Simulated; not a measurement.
# YRb3F6, r2SCAN: a self-consistent calculation at fixed positions

Program: an electronic-structure code (development build), plane waves with its own PAW datasets. The cell is a known structure type with other elements put in, then strained and with its atoms displaced. It was generated, and needn't be a real material.

## Input

Lengths are in Å, energies in eV and positions fractional. Keys for the starting density, mixing and convergence are left out.

```yaml
crystal:
  lattice:
    - [0.013219, 6.853273, -0.009463]
    - [6.8628, 0.013219, 0.029398]
    - [3.417145, 3.439962, -4.862436]
  atoms:
    - { symbol: "Y", position: [0.993261, 0.986436, 0.015127] }
    - { symbol: Rb, position: [0.496487, 0.496645, 0.994897] }
    - { symbol: F, position: [0.001614, 0.284265, 0.99731] }
    - { symbol: F, position: [0.279444, 0.000297, 0.006127] }
    - { symbol: F, position: [0.994263, 0.690891, 0.014356] }
    - { symbol: F, position: [0.70132, 0.99959, 0.997651] }
    - { symbol: F, position: [0.196862, 0.207889, 0.583544] }
    - { symbol: F, position: [0.791837, 0.780875, 0.419185] }
    - { symbol: Rb, position: [0.754487, 0.251365, 0.494335] }
    - { symbol: Rb, position: [0.238715, 0.756267, 0.512443] }
kpoints:
  mp_grid: { grid: [3, 3, 4], shift: [0.5, 0.5, 0.0] }
magnetization:
  spin_polarized: false
scf:
  occupations: { method: fermi_dirac }
  lower_state_search: "off"
hamiltonian:
  pseudopotentials: { kind: paw }
  xc: r2scan
basis:
  ecutwfc: 500
```

## Result

- Free energy: -18567.8858 eV per cell, -1856.7886 eV per atom (its zero depends on the PAW datasets)
- Energy extrapolated to zero smearing: -18567.8858 eV per cell
- Valence electrons: 80
- k-points at the start of the run: 19
- Spin: not polarised

Electrons near each atom are the smooth valence density's integral over a sphere (radii in Å: Y 1.40, Rb 1.40, F 0.96). The spheres may overlap, only waves up to 11 Å⁻¹ are summed, and the values aren't ionic charges.

| Atom | Electrons |
|---|---|
| Y 1 | 9.88 |
| Rb 2 | 7.43 |
| F 3 | 6.79 |
| F 4 | 6.81 |
| F 5 | 6.78 |
| F 6 | 6.77 |
| F 7 | 6.75 |
| F 8 | 6.79 |
| Rb 9 | 7.45 |
| Rb 10 | 7.45 |

Long-wave Fourier components of the smooth valence density, as its integral over the cell times exp(-iG·r), in electrons:

| h k l | d, Å | Re | Im |
|---|---|---|---|
| 0 1 0 | 5.634 | 14.4 | 0.32 |
| 1 0 1 | 5.613 | 14.5 | -1.17 |
| 1 0 0 | 5.598 | 16.4 | 0.33 |
| 0 1 1 | 5.588 | 14.7 | -0.55 |
| 0 0 1 | 4.872 | 16.3 | -0.80 |
| 1 1 1 | 4.859 | 7.45 | 1.52 |
| 1 -1 0 | 4.840 | 7.80 | -0.83 |
| 1 -1 1 | 3.447 | 2.93 | -0.09 |
| 1 1 0 | 3.447 | 3.74 | -0.28 |
| 1 1 2 | 3.433 | 4.13 | -1.01 |
| 0 2 1 | 3.431 | 34.4 | -0.46 |
| 2 0 1 | 3.427 | 34.3 | 0.00 |
| 1 -1 -1 | 3.420 | 5.43 | 0.62 |
| 0 1 -1 | 2.946 | 1.23 | 0.39 |

This state isn't known to be the ground state.
